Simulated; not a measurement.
# Li2Te2Cl6Be2Br2, r2SCAN: a self-consistent calculation at fixed positions

Program: an electronic-structure code (development build), plane waves with its own PAW datasets. The cell is a stack of two films. It was generated, and needn't be a real material.

## Input

Lengths are in Å, energies in eV and positions fractional. Keys for the starting density, mixing and convergence are left out.

```yaml
crystal:
  lattice:
    - [6.386371, -0.030081, 0.079118]
    - [-0.594673, 6.728442, -0.055761]
    - [0.117825, -0.069165, 9.553738]
  atoms:
    - { symbol: Li, position: [0.891787, 0.853743, 0.496583] }
    - { symbol: Li, position: [0.872689, 0.265568, 0.223611] }
    - { symbol: Te, position: [0.383008, 0.655103, 0.191161] }
    - { symbol: Te, position: [0.836157, 0.785012, 0.00619] }
    - { symbol: Cl, position: [0.649481, 0.784465, 0.247553] }
    - { symbol: Cl, position: [0.172121, 0.951289, 0.136455] }
    - { symbol: Cl, position: [0.255724, 0.698625, 0.441867] }
    - { symbol: Cl, position: [0.126282, 0.528658, 0.088939] }
    - { symbol: Cl, position: [0.462518, 0.351301, 0.249052] }
    - { symbol: Cl, position: [0.075729, 0.24076, 0.488478] }
    - { symbol: Be, position: [0.829748, 0.9943, 0.771057] }
    - { symbol: Be, position: [0.05817, 0.764719, 0.762968] }
    - { symbol: Br, position: [0.582805, 0.185766, 0.766288] }
    - { symbol: Br, position: [0.336715, 0.508048, 0.793088] }
kpoints:
  mp_grid: { grid: [3, 3, 2], shift: [0.5, 0.5, 0.0] }
magnetization:
  spin_polarized: false
scf:
  occupations: { method: fermi_dirac }
  lower_state_search: "off"
hamiltonian:
  pseudopotentials: { kind: paw }
  xc: r2scan
basis:
  ecutwfc: 500
```

## Result

- Free energy: -26671.5150 eV per cell, -1905.1082 eV per atom (its zero depends on the PAW datasets)
- Energy extrapolated to zero smearing: -26671.4292 eV per cell
- Valence electrons: 98
- k-points at the start of the run: 10
- Spin: not polarised

Electrons near each atom are the smooth valence density's integral over a sphere (radii in Å: Li 1.40, Te 1.40, Cl 1.28, Be 1.31, Br 1.40). The spheres may overlap, only waves up to 11 Å⁻¹ are summed, and the values aren't ionic charges.

| Atom | Electrons |
|---|---|
| Li 1 | 2.31 |
| Li 2 | 2.24 |
| Te 3 | 15.13 |
| Te 4 | 14.05 |
| Cl 5 | 6.83 |
| Cl 6 | 6.23 |
| Cl 7 | 6.18 |
| Cl 8 | 6.62 |
| Cl 9 | 6.34 |
| Cl 10 | 6.14 |
| Be 11 | 1.59 |
| Be 12 | 1.26 |
| Br 13 | 6.10 |
| Br 14 | 6.02 |

Long-wave Fourier components of the smooth valence density, as its integral over the cell times exp(-iG·r), in electrons:

| h k l | d, Å | Re | Im |
|---|---|---|---|
| 0 0 1 | 9.551 | 18.0 | -25.2 |
| 0 1 0 | 6.725 | -9.56 | 24.4 |
| 1 0 0 | 6.358 | -2.65 | -10.6 |
| 0 1 -1 | 5.536 | -18.2 | 10.5 |
| 0 1 1 | 5.462 | 13.9 | 24.0 |
| 1 0 1 | 5.350 | -9.30 | 13.3 |
| 1 0 -1 | 5.236 | 10.5 | 1.74 |
| 1 -1 0 | 4.849 | 11.4 | 15.5 |
| 0 0 2 | 4.775 | -7.01 | -11.7 |
| 1 1 0 | 4.420 | 9.17 | 16.2 |
| 1 -1 1 | 4.374 | 17.9 | -7.71 |
| 1 -1 -1 | 4.276 | -2.34 | -1.88 |
| 1 1 1 | 4.022 | -16.7 | 2.79 |
| 1 1 -1 | 4.001 | 4.97 | 18.5 |

This state isn't known to be the ground state.
